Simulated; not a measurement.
# P2Pd2Sr, a composed functional: a self-consistent calculation at fixed positions

Program: an electronic-structure code (development build), plane waves with its own PAW datasets. The cell is a crystal's, with a point defect. It was generated, and needn't be a real material.

## Input

Lengths are in Å, energies in eV and positions fractional. Keys for the starting density, mixing and convergence are left out.

```yaml
crystal:
  lattice:
    - [0.00262, 4.286905, 0.051334]
    - [4.239696, 0.00262, 0.066209]
    - [2.045293, 2.085943, -4.83032]
  atoms:
    - { symbol: P, position: [0.395151, 0.378554, 0.231945] }
    - { symbol: Pd, position: [0.611263, 0.604823, 0.780065] }
    - { symbol: P, position: [0.751509, 0.243809, 0.499646] }
    - { symbol: Pd, position: [0.246187, 0.736563, 0.511745] }
    - { symbol: Sr, position: [0.002377, 0.991158, 0.005531] }
kpoints:
  mp_grid: { grid: [3, 3, 3], shift: [0, 0, 0] }
magnetization:
  spin_polarized: false
scf:
  occupations: { method: fermi_dirac }
hamiltonian:
  pseudopotentials: { kind: paw }
  xc:
    exchange: hjs_pbesol
    correlation: pbesol
    exx: { coeff: 0.238, omega: 0.299 }
basis:
  ecutwfc: 420
```

## Result

The hybrid ran on the mesh above. Its free energy and density were then corrected to a 5×5×4 mesh, by adding the change that a PBEsol run showed between the two meshes.

- Free energy: -18853.2895 eV per cell, -3770.6579 eV per atom (its zero depends on the PAW datasets)
- Valence electrons: 56
- k-points at the start of the run: 14
- Spin: not polarised

Electrons near each atom are the smooth valence density's integral over a sphere (radii in Å: P 1.39, Pd 1.40, Sr 1.40). The spheres may overlap, only waves up to 11 Å⁻¹ are summed, and the values aren't ionic charges.

| Atom | Electrons |
|---|---|
| P 1 | 4.78 |
| Pd 2 | 17.72 |
| P 3 | 4.48 |
| Pd 4 | 17.51 |
| Sr 5 | 8.10 |

Long-wave Fourier components of the smooth valence density, as its integral over the cell times exp(-iG·r), in electrons:

| h k l | d, Å | Re | Im |
|---|---|---|---|
| 0 0 1 | 4.886 | -8.13 | 12.4 |
| 1 0 0 | 3.960 | -6.37 | -4.00 |
| 0 1 0 | 3.933 | -7.94 | 18.1 |
| 1 0 1 | 3.891 | -5.92 | 4.04 |
| 0 1 1 | 3.845 | -6.33 | -18.3 |
| 1 1 1 | 3.015 | 4.54 | -0.23 |
| 1 -1 0 | 3.013 | 4.53 | -0.18 |
| 1 0 -1 | 2.624 | 8.47 | 17.3 |
| 0 1 -1 | 2.623 | 10.8 | -0.43 |
| 1 1 0 | 2.611 | 17.7 | -7.61 |
| 1 -1 1 | 2.570 | 17.3 | 6.95 |
| 1 0 2 | 2.564 | 7.92 | -17.3 |
| 1 -1 -1 | 2.558 | 16.7 | -8.99 |
| 0 1 2 | 2.545 | 9.99 | 1.20 |

This state isn't known to be the ground state.
